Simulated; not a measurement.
# DySi, a composed functional: a self-consistent calculation at fixed positions

Program: an electronic-structure code (development build), plane waves with its own PAW datasets. The cell is a known structure type with other elements put in, then strained and with its atoms displaced. It was generated, and needn't be a real material.

## Input

Lengths are in Å, energies in eV and positions fractional. Keys for the starting density, mixing and convergence are left out.

```yaml
crystal:
  lattice:
    - [-0.000379, 2.849803, 2.823773]
    - [2.875419, 0.024999, 2.798395]
    - [2.928214, 2.87722, -0.027796]
  atoms:
    - { symbol: Dy, position: [0.978762, 0.020417, 0.985872] }
    - { symbol: Si, position: [0.487662, 0.525505, 0.492572] }
kpoints:
  mp_grid: { grid: [5, 6, 5], shift: [0.0, 0.0, 0.0] }
magnetization:
  spin_polarized: false
scf:
  occupations: { method: tetrahedron }
hamiltonian:
  pseudopotentials: { kind: paw }
  xc: { exchange: r2scan, correlation: pbe }
basis:
  ecutwfc: 500
```

## Result

- Free energy: -11251.5747 eV per cell, -5625.7873 eV per atom (its zero depends on the PAW datasets)
- Valence electrons: 24
- k-points at the start of the run: 76
- Spin: not polarised

Electrons near each atom are the smooth valence density's integral over a sphere (radii in Å: Dy 1.40, Si 1.40). The spheres may overlap, only waves up to 11 Å⁻¹ are summed, and the values aren't ionic charges.

| Atom | Electrons |
|---|---|
| Dy 1 | 17.81 |
| Si 2 | 3.36 |

Long-wave Fourier components of the smooth valence density, as the integral over the cell of the density times exp(-iG·r), in electrons:

| h k l | d, Å | Re | Im |
|---|---|---|---|
| 0 0 1 | 3.342 | 12.0 | 1.13 |
| 1 0 0 | 3.300 | 11.8 | 1.67 |
| 1 1 1 | 3.299 | 11.9 | 1.32 |
| 0 1 0 | 3.262 | 11.8 | -1.47 |
| 0 1 1 | 2.901 | 13.2 | -0.60 |
| 1 0 1 | 2.851 | 12.7 | 2.76 |
| 1 1 0 | 2.825 | 12.8 | -0.02 |
| 1 1 2 | 2.052 | 8.72 | 1.61 |
| 1 0 -1 | 2.043 | 8.81 | 0.40 |
| 1 -1 0 | 2.015 | 8.38 | 2.25 |
| 0 1 -1 | 2.007 | 8.38 | -1.85 |
| 2 1 1 | 2.006 | 8.37 | 1.93 |
| 1 2 1 | 2.005 | 8.59 | -0.29 |
| 0 1 2 | 1.760 | 7.40 | 0.34 |

A later search on this cell and these settings reached a state 3.0 meV per atom lower, so the state above isn't the ground state. Spin polarisation was switched off, and a magnetic state may lie much lower.
